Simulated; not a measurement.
# Bi2S2, r2SCAN: a self-consistent calculation at fixed positions

Program: an electronic-structure code (development build), plane waves with its own PAW datasets. The cell is a known structure type with other elements put in, then strained and with its atoms displaced. It was generated, and needn't be a real material.

## Input

Lengths are in Å, energies in eV and positions fractional. Keys for the starting density, mixing and convergence are left out.

```yaml
crystal:
  lattice:
    - [2.055448, 3.621705, 0.009781]
    - [-2.118873, 3.658324, 0.007282]
    - [0.003545, 0.013974, 5.991959]
  atoms:
    - { symbol: Bi, position: [0.014581, 0.008376, 0.010917] }
    - { symbol: Bi, position: [0.998126, 0.988195, 0.463798] }
    - { symbol: S, position: [0.327066, 0.353925, 0.230034] }
    - { symbol: S, position: [0.67114, 0.657764, 0.773744] }
kpoints:
  mp_grid: { grid: [5, 5, 3], shift: [0.5, 0.5, 0.5] }
magnetization:
  spin_polarized: false
scf:
  occupations: { method: fermi_dirac }
  lower_state_search: "off"
hamiltonian:
  pseudopotentials: { kind: paw }
  xc: r2scan
basis:
  ecutwfc: 500
```

## Result

- Free energy: -26632.3749 eV per cell, -6658.0937 eV per atom (its zero depends on the PAW datasets)
- Energy extrapolated to zero smearing: -26632.3500 eV per cell
- Valence electrons: 42
- k-points at the start of the run: 38
- Spin: not polarised

Electrons near each atom are the smooth valence density's integral over a sphere (radii in Å: Bi 1.40, S 1.32). The spheres may overlap, only waves up to 11 Å⁻¹ are summed, and the values aren't ionic charges.

| Atom | Electrons |
|---|---|
| Bi 1 | 12.90 |
| Bi 2 | 12.84 |
| S 3 | 5.44 |
| S 4 | 5.30 |

Long-wave Fourier components of the smooth valence density, as its integral over the cell times exp(-iG·r), in electrons:

| h k l | d, Å | Re | Im |
|---|---|---|---|
| 0 0 1 | 5.992 | 1.63 | -3.60 |
| 0 1 0 | 3.648 | 14.8 | 0.36 |
| 1 1 0 | 3.640 | 15.6 | -0.44 |
| 1 0 0 | 3.594 | 15.4 | -0.76 |
| 0 1 1 | 3.118 | -4.68 | -3.19 |
| 1 1 1 | 3.117 | 4.86 | -4.47 |
| 0 1 -1 | 3.115 | 4.20 | 1.32 |
| 1 1 -1 | 3.104 | -5.22 | 0.67 |
| 1 0 1 | 3.087 | -5.06 | -3.20 |
| 1 0 -1 | 3.077 | 4.67 | 1.67 |
| 0 0 2 | 2.996 | 9.60 | 2.47 |
| 1 1 2 | 2.318 | 12.1 | 1.18 |
| 0 1 2 | 2.317 | 11.3 | 1.74 |
| 0 1 -2 | 2.314 | 13.0 | -1.61 |

This state isn't known to be the ground state.
